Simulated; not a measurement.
# Br6B2, ωPBEh: a self-consistent calculation at fixed positions

Program: an electronic-structure code (development build), plane waves with its own PAW datasets. The cell is strained, with displaced atoms. It was generated, and needn't be a real material.

## Input

Lengths are in Å, energies in eV and positions fractional. Keys for the starting density, mixing and convergence are left out.

```yaml
crystal:
  lattice:
    - [6.108117, -0.181037, -0.003988]
    - [-3.210841, 5.914235, 0.181619]
    - [-0.004273, 0.222243, 6.893682]
  atoms:
    - { symbol: Br, position: [0.318421, 0.988662, 0.220197] }
    - { symbol: Br, position: [0.342867, 0.359757, 0.75444] }
    - { symbol: Br, position: [0.978267, 0.310718, 0.313109] }
    - { symbol: Br, position: [0.666751, 0.007439, 0.78416] }
    - { symbol: Br, position: [0.667201, 0.697822, 0.277063] }
    - { symbol: Br, position: [0.009988, 0.710767, 0.771632] }
    - { symbol: B, position: [0.335682, 0.678539, 0.216817] }
    - { symbol: B, position: [0.677235, 0.362668, 0.756291] }
kpoints:
  mp_grid: { grid: [2, 2, 2], shift: [0, 0, 0] }
magnetization:
  spin_polarized: false
scf:
  occupations: { method: fermi_dirac }
hamiltonian:
  pseudopotentials: { kind: paw }
  xc: wpbeh
basis:
  ecutwfc: 420
```

## Result

The hybrid ran on the mesh above. Its free energy and density were then corrected to a 4×3×3 mesh, by adding the change that a PBE run showed between the two meshes.

- Free energy: -17019.3172 eV per cell, -2127.4147 eV per atom (its zero depends on the PAW datasets)
- Valence electrons: 48
- k-points at the start of the run: 8
- Spin: not polarised

Electrons near each atom are the smooth valence density's integral over a sphere (radii in Å: Br 1.40, B 1.15). The spheres may overlap, only waves up to 11 Å⁻¹ are summed, and the values aren't ionic charges.

| Atom | Electrons |
|---|---|
| Br 1 | 6.00 |
| Br 2 | 6.06 |
| Br 3 | 5.93 |
| Br 4 | 5.93 |
| Br 5 | 6.08 |
| Br 6 | 5.97 |
| B 7 | 2.29 |
| B 8 | 2.23 |

Long-wave Fourier components of the smooth valence density, as its integral over the cell times exp(-iG·r), in electrons:

| h k l | d, Å | Re | Im |
|---|---|---|---|
| 0 0 1 | 6.884 | 0.62 | 0.46 |
| 0 1 0 | 5.808 | -0.01 | 1.60 |
| 1 -1 0 | 5.531 | -1.25 | 0.84 |
| 1 0 0 | 5.280 | -1.79 | 0.45 |
| 0 1 1 | 4.583 | 5.44 | 0.31 |
| 1 -1 -1 | 4.374 | -4.93 | -2.88 |
| 0 1 -1 | 4.307 | -0.53 | 2.99 |
| 1 -1 1 | 4.252 | 2.65 | -1.10 |
| 1 0 1 | 4.251 | -4.23 | -1.30 |
| 1 0 -1 | 4.130 | 0.64 | -0.82 |
| 0 0 2 | 3.442 | -21.7 | 4.47 |
| 1 -2 0 | 3.356 | -9.25 | -1.26 |
| 1 1 0 | 3.189 | -4.47 | 0.09 |
| 1 -2 -1 | 3.083 | 13.7 | 4.39 |

This state isn't known to be the ground state.
